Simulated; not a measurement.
# CuNLi, r2SCAN0: a self-consistent calculation at fixed positions

Program: an electronic-structure code (development build), plane waves with its own PAW datasets. The cell is a known structure type with other elements put in, at an estimated volume. It was generated, and needn't be a real material.

## Input

Lengths are in Å, energies in eV and positions fractional. Keys for the starting density, mixing and convergence are left out.

```yaml
crystal:
  lattice:
    - [1.908368, 3.305388, 0.0]
    - [-1.908368, 3.305388, 0.0]
    - [0.0, 0.0, 3.59533]
  atoms:
    - { symbol: Cu, position: [0.6667, 0.6666, 0.0], spin: 1.0 }
    - { symbol: "N", position: [0.6667, 0.6666, 0.5] }
    - { symbol: Li, position: [0.0, 0.0, 0.5] }
kpoints:
  mp_grid: { grid: [3, 3, 3], shift: [0, 0, 0] }
magnetization:
  spin_polarized: true
scf:
  occupations: { method: fermi_dirac }
hamiltonian:
  pseudopotentials: { kind: paw }
  xc: r2scan0
basis:
  ecutwfc: 500
```

## Result

The hybrid ran on the mesh above. Its free energy and density were then corrected to a 5×5×5 mesh, by adding the change that an r2SCAN run showed between the two meshes.

- Free energy: -7217.9824 eV per cell, -2405.9941 eV per atom (its zero depends on the PAW datasets)
- Valence electrons: 27
- Spin: collinear
- Total spin moment of the cell: about 0.8 μB

Electrons near each atom are the smooth valence density's integral over a sphere (radii in Å: Cu 1.40, N 1.02, Li 1.40). The spheres may overlap, only waves up to 11 Å⁻¹ are summed, and the values aren't ionic charges. The spin moments are the program's own, from other spheres that don't overlap.

| Atom | Electrons | Spin moment, μB |
|---|---|---|
| Cu 1 | 19.23 | 0.34 |
| N 2 | 4.83 | 0.56 |
| Li 3 | 2.77 | 0.01 |

Long-wave Fourier components of the smooth valence density, as its integral over the cell times exp(-iG·r), in electrons:

| h k l | d, Å | Re | Im |
|---|---|---|---|
| 0 0 1 | 3.595 | 9.59 | 0.00 |
| 0 1 0 | 3.305 | -7.54 | 16.3 |
| 1 0 0 | 3.305 | -7.49 | 16.3 |
| 1 1 0 | 3.305 | -7.51 | -16.3 |
| 0 1 1 | 2.433 | -6.83 | 8.94 |
| 0 1 -1 | 2.433 | -6.83 | 8.94 |
| 1 0 1 | 2.433 | -6.84 | 8.97 |
| 1 0 -1 | 2.433 | -6.84 | 8.97 |
| 1 1 1 | 2.433 | -6.83 | -8.95 |
| 1 1 -1 | 2.433 | -6.83 | -8.95 |
| 1 2 0 | 1.908 | 14.3 | 0.01 |
| 1 -1 0 | 1.908 | 14.2 | -0.01 |
| 2 1 0 | 1.908 | 14.2 | 0.00 |
| 0 0 2 | 1.798 | 13.4 | 0.00 |

This state isn't known to be the ground state.
